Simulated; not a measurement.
# H2Ba2, a composed functional: a self-consistent calculation at fixed positions

Program: an electronic-structure code (development build), plane waves with its own PAW datasets. The cell is a known structure type with other elements put in, at an estimated volume, with no exact symmetry. It was generated, and needn't be a real material.

## Input

Lengths are in Å, energies in eV and positions fractional. Keys for the starting density, mixing and convergence are left out.

```yaml
crystal:
  lattice:
    - [4.85352529, -0.00249302, 0.02685407]
    - [2.42973031, -5.73851045, 0.07044757]
    - [-0.02179928, 0.03888446, -3.85452839]
  atoms:
    - { symbol: H, position: [0.490728, 0.930971, 0.248437] }
    - { symbol: H, position: [0.469403, 0.074124, 0.754629] }
    - { symbol: Ba, position: [0.834488, 0.351866, 0.216789] }
    - { symbol: Ba, position: [0.126761, 0.738636, 0.761191] }
kpoints:
  mp_grid: { grid: [4, 3, 5], shift: [0.0, 0.5, 0.0] }
magnetization:
  spin_polarized: false
scf:
  occupations: { method: fermi_dirac }
  lower_state_search: "off"
hamiltonian:
  pseudopotentials: { kind: paw }
  xc: { exchange: { rpw86: 0.68, rpbe: 0.32 }, correlation: pbe }
basis:
  ecutwfc: 420
```

## Result

- Free energy: -12011.6719 eV per cell, -3002.9180 eV per atom (its zero depends on the PAW datasets)
- Energy extrapolated to zero smearing: -12011.5983 eV per cell
- Valence electrons: 22
- k-points at the start of the run: 31
- Spin: not polarised

Electrons near each atom are the smooth valence density's integral over a sphere (radii in Å: H 0.66, Ba 1.40). The spheres may overlap, only waves up to 11 Å⁻¹ are summed, and the values aren't ionic charges.

| Atom | Electrons |
|---|---|
| H 1 | 0.54 |
| H 2 | 0.53 |
| Ba 3 | 7.39 |
| Ba 4 | 7.39 |

Long-wave Fourier components of the smooth valence density, as its integral over the cell times exp(-iG·r), in electrons:

| h k l | d, Å | Re | Im |
|---|---|---|---|
| 0 1 0 | 5.736 | -2.96 | 1.36 |
| 1 1 0 | 4.471 | 4.36 | -1.17 |
| 1 0 0 | 4.468 | 5.09 | 0.57 |
| 0 0 1 | 3.854 | 1.38 | 0.09 |
| 0 1 -1 | 3.229 | 5.58 | -2.36 |
| 0 1 1 | 3.170 | -6.31 | 1.56 |
| 1 2 0 | 3.005 | -6.93 | 2.79 |
| 1 -1 0 | 3.002 | -7.25 | -2.74 |
| 1 1 -1 | 2.946 | 6.28 | -1.28 |
| 1 0 -1 | 2.922 | -4.57 | -0.29 |
| 1 0 1 | 2.915 | 5.46 | 1.08 |
| 1 1 1 | 2.893 | -5.37 | 0.39 |
| 0 2 0 | 2.868 | -3.22 | 2.54 |
| 2 1 0 | 2.427 | 5.32 | 0.07 |

This state isn't known to be the ground state.
